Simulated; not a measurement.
# WI2C2, a composed functional: a self-consistent calculation at fixed positions

Program: an electronic-structure code (development build), plane waves with its own PAW datasets. The cell is a known structure type with other elements put in, at an estimated volume. It was generated, and needn't be a real material.

## Input

Lengths are in Å, energies in eV and positions fractional. Keys for the starting density, mixing and convergence are left out.

```yaml
crystal:
  lattice:
    - [0.0, 3.95152037, 0.0]
    - [3.79315124, 0.0, 0.0]
    - [1.89657562, 1.97576018, -8.41341203]
  atoms:
    - { symbol: W, position: [0.0, 0.0, 0.0], spin: 1.0 }
    - { symbol: I, position: [0.16072, 0.16072, 0.67856] }
    - { symbol: I, position: [0.83928, 0.83928, 0.32144] }
    - { symbol: C, position: [0.5, 0.0, 0.0] }
    - { symbol: C, position: [0.0, 0.5, 0.0] }
kpoints:
  mp_grid: { grid: [5, 5, 2], shift: [0, 0, 0] }
magnetization:
  spin_polarized: true
scf:
  occupations: { method: fermi_dirac }
hamiltonian:
  pseudopotentials: { kind: paw }
  xc: { preset: r2scan0, exx: 0.173 }
basis:
  ecutwfc: 500
```

## Result

- Free energy: -25946.7602 eV per cell, -5189.3520 eV per atom (its zero depends on the PAW datasets)
- Energy extrapolated to zero smearing: -25946.7469 eV per cell
- Valence electrons: 56
- k-points at the start of the run: 26
- Spin: collinear
- Total spin moment of the cell: about -0.8 μB

Electrons near each atom are the smooth valence density's integral over a sphere (radii in Å: W 1.40, I 1.40, C 1.06). The spheres may overlap, only waves up to 11 Å⁻¹ are summed, and the values aren't ionic charges. The spin moments are the program's own, from other spheres that don't overlap.

| Atom | Electrons | Spin moment, μB |
|---|---|---|
| W 1 | 13.44 | 0.05 |
| I 2 | 15.04 | -0.16 |
| I 3 | 15.04 | -0.16 |
| C 4 | 3.64 | -0.21 |
| C 5 | 3.82 | -0.03 |

Long-wave Fourier components of the smooth valence density, as its integral over the cell times exp(-iG·r), in electrons:

| h k l | d, Å | Re | Im |
|---|---|---|---|
| 0 0 1 | 8.413 | 6.46 | 0.00 |
| 0 0 2 | 4.207 | -0.22 | 0.00 |
| 1 0 1 | 3.847 | 22.0 | 0.00 |
| 1 0 0 | 3.847 | 22.0 | 0.00 |
| 0 1 0 | 3.700 | 21.4 | 0.00 |
| 0 1 1 | 3.700 | 21.4 | 0.00 |
| 1 0 2 | 3.230 | -13.3 | 0.00 |
| 1 0 -1 | 3.230 | -13.3 | 0.00 |
| 0 1 2 | 3.142 | -13.1 | 0.00 |
| 0 1 -1 | 3.142 | -13.1 | 0.00 |
| 0 0 3 | 2.804 | 29.5 | 0.00 |
| 1 1 1 | 2.736 | 20.9 | 0.00 |
| 1 -1 0 | 2.736 | 20.9 | 0.00 |
| 1 1 0 | 2.602 | -5.30 | 0.00 |

This state isn't known to be the ground state.
